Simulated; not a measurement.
# H12O8Li4I, a composed functional: a self-consistent calculation at fixed positions

Program: an electronic-structure code (development build), plane waves with its own PAW datasets. The cell is a crystal's, with a point defect. It was generated, and needn't be a real material.

## Input

Lengths are in Å, energies in eV and positions fractional. Keys for the starting density, mixing and convergence are left out.

```yaml
crystal:
  lattice:
    - [3.863378, 4.391547, -0.00131]
    - [2.763362, -4.446278, 3.177724]
    - [2.349564, -0.023959, -6.368901]
  atoms:
    - { symbol: H, position: [0.226759, 0.997035, 0.988416] }
    - { symbol: H, position: [0.220634, 0.982228, 0.492788] }
    - { symbol: H, position: [0.011583, 0.76602, 0.893921] }
    - { symbol: H, position: [0.022168, 0.776219, 0.383312] }
    - { symbol: H, position: [0.760415, 0.017315, 0.50975] }
    - { symbol: H, position: [0.775677, 0.007055, 0.014261] }
    - { symbol: H, position: [0.990623, 0.230356, 0.613931] }
    - { symbol: H, position: [0.994004, 0.233043, 0.122231] }
    - { symbol: O, position: [0.206437, 0.803019, 0.896248] }
    - { symbol: O, position: [0.197543, 0.782398, 0.394363] }
    - { symbol: O, position: [0.789727, 0.218895, 0.614393] }
    - { symbol: O, position: [0.794234, 0.209617, 0.098332] }
    - { symbol: Li, position: [0.344165, 0.65834, 0.075516] }
    - { symbol: Li, position: [0.339726, 0.634896, 0.573643] }
    - { symbol: Li, position: [0.648539, 0.350744, 0.422525] }
    - { symbol: Li, position: [0.662685, 0.364762, 0.923512] }
    - { symbol: H, position: [0.224699, 0.234967, 0.308863] }
    - { symbol: H, position: [0.25389, 0.257314, 0.802924] }
    - { symbol: H, position: [0.775614, 0.767622, 0.198359] }
    - { symbol: H, position: [0.756717, 0.760328, 0.693226] }
    - { symbol: O, position: [0.288821, 0.283766, 0.435219] }
    - { symbol: O, position: [0.294388, 0.29568, 0.960415] }
    - { symbol: O, position: [0.714599, 0.712915, 0.054311] }
    - { symbol: O, position: [0.735879, 0.729268, 0.564648] }
    - { symbol: I, position: [0.993267, 0.891477, 0.139745] }
kpoints:
  mp_grid: { grid: [3, 3, 3], shift: [0.5, 0.0, 0.0] }
magnetization:
  spin_polarized: false
scf:
  occupations: { method: fermi_dirac }
  lower_state_search: "off"
hamiltonian:
  pseudopotentials: { kind: paw }
  xc: { exchange: { rpw86: 0.62, b88: 0.38 }, correlation: pbe }
basis:
  ecutwfc: 420
```

## Result

- Free energy: -13126.0232 eV per cell, -525.0409 eV per atom (its zero depends on the PAW datasets)
- Energy extrapolated to zero smearing: -13125.9434 eV per cell
- Valence electrons: 89
- k-points at the start of the run: 14
- Spin: not polarised

Electrons near each atom are the smooth valence density's integral over a sphere (radii in Å: H 0.66, O 0.95, Li 1.40, I 1.40). The spheres may overlap, only waves up to 11 Å⁻¹ are summed, and the values aren't ionic charges.

| Atom | Electrons |
|---|---|
| H 1 | 0.85 |
| H 2 | 0.66 |
| H 3 | 0.94 |
| H 4 | 0.93 |
| H 5 | 0.64 |
| H 6 | 0.72 |
| H 7 | 0.69 |
| H 8 | 0.68 |
| O 9 | 6.03 |
| O 10 | 5.83 |
| O 11 | 5.72 |
| O 12 | 5.73 |
| Li 13 | 3.11 |
| Li 14 | 2.94 |
| Li 15 | 2.96 |
| Li 16 | 3.20 |
| H 17 | 1.15 |
| H 18 | 0.81 |
| H 19 | 1.25 |
| H 20 | 1.39 |
| O 21 | 5.83 |
| O 22 | 5.70 |
| O 23 | 6.01 |
| O 24 | 5.90 |
| I 25 | 16.88 |

Long-wave Fourier components of the smooth valence density, as its integral over the cell times exp(-iG·r), in electrons:

| h k l | d, Å | Re | Im |
|---|---|---|---|
| 0 0 1 | 6.332 | 9.99 | -11.7 |
| 0 1 0 | 5.682 | 9.45 | 8.95 |
| 1 0 0 | 5.596 | 14.2 | 0.92 |
| 0 1 -1 | 5.007 | 0.57 | 13.1 |
| 1 0 1 | 4.568 | 6.27 | -9.85 |
| 1 -1 1 | 4.426 | 1.07 | -13.3 |
| 1 -1 0 | 4.424 | 14.0 | -8.89 |
| 1 0 -1 | 3.898 | 8.25 | 9.77 |
| 0 1 1 | 3.728 | 11.2 | -2.68 |
| 1 1 0 | 3.658 | 17.3 | 9.49 |
| 1 1 -1 | 3.286 | -0.25 | 8.77 |
| 0 1 -2 | 3.183 | -9.78 | 6.66 |
| 0 0 2 | 3.166 | 22.0 | -11.1 |
| 1 -1 2 | 3.148 | 16.9 | -7.78 |

This state isn't known to be the ground state.
